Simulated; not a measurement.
# La2Au2Te2, PBE0: a self-consistent calculation at fixed positions

Program: an electronic-structure code (development build), plane waves with its own PAW datasets. The cell is a known structure type with other elements put in, at an estimated volume. It was generated, and needn't be a real material.

## Input

Lengths are in Å, energies in eV and positions fractional. Keys for the starting density, mixing and convergence are left out.

```yaml
crystal:
  lattice:
    - [4.711533, 0.0, 0.0]
    - [-2.355766, 4.080312, 0.0]
    - [0.0, 0.0, 8.616868]
  atoms:
    - { symbol: La, position: [0.0, 0.0, 0.0096] }
    - { symbol: La, position: [0.0, 0.0, 0.5096] }
    - { symbol: Au, position: [0.3333, 0.6667, 0.25] }
    - { symbol: Au, position: [0.6666, 0.3333, 0.75] }
    - { symbol: Te, position: [0.3333, 0.6667, 0.7773] }
    - { symbol: Te, position: [0.6666, 0.3333, 0.2773] }
kpoints:
  mp_grid: { grid: [3, 3, 1], shift: [0, 0, 0] }
magnetization:
  spin_polarized: false
scf:
  occupations: { method: fermi_dirac, width: 0.0253 }
hamiltonian:
  pseudopotentials: { kind: paw }
  xc: pbe0
basis:
  ecutwfc: 420
```

## Result

The hybrid ran on the mesh above. Its free energy and density were then corrected to a 5×5×2 mesh, by adding the change that a PBE run showed between the two meshes.

- Free energy: -52778.0634 eV per cell, -8796.3439 eV per atom (its zero depends on the PAW datasets)
- Valence electrons: 92
- k-points at the start of the run: 4
- Spin: not polarised

Electrons near each atom are the smooth valence density's integral over a sphere (radii in Å: La 1.40, Au 1.40, Te 1.40). The spheres may overlap, only waves up to 11 Å⁻¹ are summed, and the values aren't ionic charges.

| Atom | Electrons |
|---|---|
| La 1 | 8.10 |
| La 2 | 8.10 |
| Au 3 | 17.95 |
| Au 4 | 17.95 |
| Te 5 | 14.20 |
| Te 6 | 14.20 |

Long-wave Fourier components of the smooth valence density, as its integral over the cell times exp(-iG·r), in electrons:

| h k l | d, Å | Re | Im |
|---|---|---|---|
| 0 0 2 | 4.308 | -39.7 | 6.47 |
| 0 1 0 | 4.080 | -14.3 | 0.00 |
| 1 -1 0 | 4.080 | -14.3 | -0.01 |
| 1 0 0 | 4.080 | -14.3 | -0.01 |
| 0 1 1 | 3.688 | 5.03 | 3.30 |
| 0 1 -1 | 3.688 | -5.03 | 3.30 |
| 1 0 1 | 3.688 | -5.02 | -3.30 |
| 1 0 -1 | 3.688 | 5.03 | -3.29 |
| 1 -1 1 | 3.688 | 5.02 | 3.30 |
| 1 -1 -1 | 3.688 | -5.03 | 3.29 |
| 0 1 2 | 2.963 | 27.8 | -3.99 |
| 0 1 -2 | 2.963 | 27.8 | 3.99 |
| 1 0 2 | 2.963 | 27.9 | -3.98 |
| 1 0 -2 | 2.963 | 27.9 | 4.00 |

This state isn't known to be the ground state.
